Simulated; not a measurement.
# YB2Ru3, r2SCAN: a self-consistent calculation at fixed positions

Program: an electronic-structure code (development build), plane waves with its own PAW datasets. The cell is strained, with displaced atoms. It was generated, and needn't be a real material.

## Input

Lengths are in Å, energies in eV and positions fractional. Keys for the starting density, mixing and convergence are left out.

```yaml
crystal:
  lattice:
    - [5.311788, -0.141562, 0.068554]
    - [-2.77849, 4.509126, 0.001204]
    - [0.037873, 0.022634, 2.992342]
  atoms:
    - { symbol: "Y", position: [0.991072, 0.991867, 0.010689] }
    - { symbol: B, position: [0.331601, 0.666181, 0.008352] }
    - { symbol: B, position: [0.665854, 0.328209, 0.993196] }
    - { symbol: Ru, position: [0.501754, 0.001158, 0.501621] }
    - { symbol: Ru, position: [0.493846, 0.499101, 0.505102] }
    - { symbol: Ru, position: [0.999743, 0.499352, 0.494959] }
kpoints:
  mp_grid: { grid: [4, 4, 6], shift: [0.0, 0.5, 0.5] }
magnetization:
  spin_polarized: false
scf:
  occupations: { method: fermi_dirac, width: 0.0371 }
  lower_state_search: "off"
hamiltonian:
  pseudopotentials: { kind: paw }
  xc: r2scan
basis:
  ecutwfc: 500
```

## Result

- Free energy: -21846.9211 eV per cell, -3641.1535 eV per atom (its zero depends on the PAW datasets)
- Energy extrapolated to zero smearing: -21846.9093 eV per cell
- Valence electrons: 65
- k-points at the start of the run: 48
- Spin: not polarised

Electrons near each atom are the smooth valence density's integral over a sphere (radii in Å: Y 1.40, B 1.15, Ru 1.40). The spheres may overlap, only waves up to 11 Å⁻¹ are summed, and the values aren't ionic charges.

| Atom | Electrons |
|---|---|
| Y 1 | 9.14 |
| B 2 | 3.50 |
| B 3 | 3.46 |
| Ru 4 | 16.00 |
| Ru 5 | 15.83 |
| Ru 6 | 15.98 |

Long-wave Fourier components of the smooth valence density, as the integral over the cell of the density times exp(-iG·r), in electrons:

| h k l | d, Å | Re | Im |
|---|---|---|---|
| 1 -1 0 | 4.665 | -7.28 | 0.57 |
| 1 0 0 | 4.446 | -7.13 | 0.08 |
| 0 1 0 | 4.433 | -7.08 | 0.14 |
| 0 0 1 | 2.991 | -20.9 | -0.27 |
| 2 -1 0 | 2.652 | -1.97 | -0.47 |
| 1 -2 0 | 2.644 | -1.98 | -0.61 |
| 1 -1 1 | 2.535 | 11.3 | -0.13 |
| 1 1 0 | 2.524 | -2.07 | 0.96 |
| 1 0 1 | 2.518 | 11.1 | -0.45 |
| 1 -1 -1 | 2.502 | 11.0 | -0.44 |
| 0 1 1 | 2.499 | 11.2 | 0.14 |
| 0 1 -1 | 2.461 | 10.8 | 0.51 |
| 1 0 -1 | 2.448 | 10.9 | 1.26 |
| 2 -2 0 | 2.333 | 24.7 | 0.46 |

This state isn't known to be the ground state.
